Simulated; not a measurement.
# Cl6Pr2, PBE: a self-consistent calculation at fixed positions

Program: an electronic-structure code (development build), plane waves with its own PAW datasets. The cell is a slab in vacuum. It was generated, and needn't be a real material.

## Input

Lengths are in Å, energies in eV and positions fractional. Keys for the starting density, mixing and convergence are left out.

```yaml
crystal:
  lattice:
    - [4.183764, 0.0, 0.0]
    - [0.205158, 7.553536, 0.0]
    - [0.0, 0.0, 19.419285]
  atoms:
    - { symbol: Cl, position: [0.32704, 0.638151, 0.213436] }
    - { symbol: Cl, position: [0.819529, 0.380514, 0.301312] }
    - { symbol: Cl, position: [0.213914, 0.984231, 0.264996] }
    - { symbol: Cl, position: [0.76602, 0.938546, 0.140662] }
    - { symbol: Cl, position: [0.208938, 0.129066, 0.042642] }
    - { symbol: Cl, position: [0.778844, 0.494744, 0.068989] }
    - { symbol: Pr, position: [0.29799, 0.717972, 0.06958] }
    - { symbol: Pr, position: [0.755886, 0.775519, 0.286605] }
kpoints:
  mp_grid: { grid: [4, 3, 1], shift: [0.5, 0.5, 0.0] }
magnetization:
  spin_polarized: false
scf:
  occupations: { method: fermi_dirac }
  lower_state_search: "off"
hamiltonian:
  pseudopotentials: { kind: paw }
  xc: pbe
basis:
  ecutwfc: 420
```

## Result

- Free energy: -20357.7395 eV per cell, -2544.7174 eV per atom (its zero depends on the PAW datasets)
- Energy extrapolated to zero smearing: -20357.2036 eV per cell
- Valence electrons: 68
- k-points at the start of the run: 6
- Spin: not polarised

Electrons near each atom are the smooth valence density's integral over a sphere (radii in Å: Cl 1.28, Pr 1.40). The spheres may overlap, only waves up to 11 Å⁻¹ are summed, and the values aren't ionic charges.

| Atom | Electrons |
|---|---|
| Cl 1 | 6.31 |
| Cl 2 | 6.12 |
| Cl 3 | 6.28 |
| Cl 4 | 6.17 |
| Cl 5 | 6.11 |
| Cl 6 | 6.24 |
| Pr 7 | 10.32 |
| Pr 8 | 10.43 |

Long-wave Fourier components of the smooth valence density, as its integral over the cell times exp(-iG·r), in electrons:

| h k l | d, Å | Re | Im |
|---|---|---|---|
| 0 0 1 | 19.419 | 24.7 | -47.9 |
| 0 0 2 | 9.710 | -12.1 | -16.5 |
| 0 1 0 | 7.553 | 1.08 | 19.4 |
| 0 1 1 | 7.040 | 16.3 | 4.72 |
| 0 1 -1 | 7.040 | -16.0 | 7.79 |
| 0 0 3 | 6.473 | 12.6 | -1.05 |
| 0 1 2 | 5.962 | 4.89 | -9.20 |
| 0 1 -2 | 5.962 | -10.4 | -7.72 |
| 0 1 3 | 4.915 | -4.48 | 0.48 |
| 0 1 -3 | 4.915 | -0.32 | -5.89 |
| 0 0 4 | 4.855 | 10.5 | -27.0 |
| 1 0 0 | 4.182 | 1.52 | 0.67 |
| 1 0 1 | 4.088 | 3.07 | -8.74 |
| 1 0 -1 | 4.088 | -5.39 | -6.32 |

This state isn't known to be the ground state.
